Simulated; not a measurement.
# PbZn2, PBE: a self-consistent calculation at fixed positions

Program: an electronic-structure code (development build), plane waves with its own PAW datasets. The cell is a known structure type with other elements put in, then strained and with its atoms displaced. It was generated, and needn't be a real material.

## Input

Lengths are in Å, energies in eV and positions fractional. Keys for the starting density, mixing and convergence are left out.

```yaml
crystal:
  lattice:
    - [-0.009595, 3.298416, 3.340543]
    - [3.383412, -0.016207, 3.347154]
    - [3.351838, 3.273454, 0.015368]
  atoms:
    - { symbol: Pb, position: [0.995735, 0.985056, 0.003467] }
    - { symbol: Zn, position: [0.26466, 0.238504, 0.253857] }
    - { symbol: Zn, position: [0.757135, 0.728951, 0.746707] }
kpoints:
  mp_grid: { grid: [5, 5, 5], shift: [0.0, 0.5, 0.5] }
magnetization:
  spin_polarized: false
scf:
  occupations: { method: fermi_dirac, width: 0.0245 }
  lower_state_search: "off"
hamiltonian:
  pseudopotentials: { kind: paw }
  xc: pbe
basis:
  ecutwfc: 420
```

## Result

- Free energy: -18543.6484 eV per cell, -6181.2161 eV per atom (its zero depends on the PAW datasets)
- Energy extrapolated to zero smearing: -18543.6475 eV per cell
- Valence electrons: 38
- k-points at the start of the run: 63
- Spin: not polarised

Electrons near each atom are the smooth valence density's integral over a sphere (radii in Å: Pb 1.40, Zn 1.40). The spheres may overlap, only waves up to 11 Å⁻¹ are summed, and the values aren't ionic charges.

| Atom | Electrons |
|---|---|
| Pb 1 | 12.11 |
| Zn 2 | 11.03 |
| Zn 3 | 11.03 |

Long-wave Fourier components of the smooth valence density, as its integral over the cell times exp(-iG·r), in electrons:

| h k l | d, Å | Re | Im |
|---|---|---|---|
| 0 1 0 | 3.870 | 8.74 | 0.82 |
| 1 0 0 | 3.860 | 8.88 | 0.28 |
| 1 1 1 | 3.845 | 10.7 | 0.97 |
| 0 0 1 | 3.822 | 8.83 | -0.20 |
| 0 1 1 | 3.372 | -9.40 | -1.19 |
| 1 1 0 | 3.336 | -9.47 | 0.41 |
| 1 0 1 | 3.294 | -9.37 | 1.28 |
| 1 2 1 | 2.380 | 19.8 | 3.01 |
| 1 -1 0 | 2.371 | 19.9 | -2.85 |
| 1 0 -1 | 2.364 | 20.0 | -0.70 |
| 2 1 1 | 2.347 | 19.8 | 0.15 |
| 1 1 2 | 2.342 | 19.8 | 0.85 |
| 0 1 -1 | 2.341 | 19.7 | 2.12 |
| 0 2 1 | 2.037 | 5.33 | 0.93 |

This state isn't known to be the ground state.
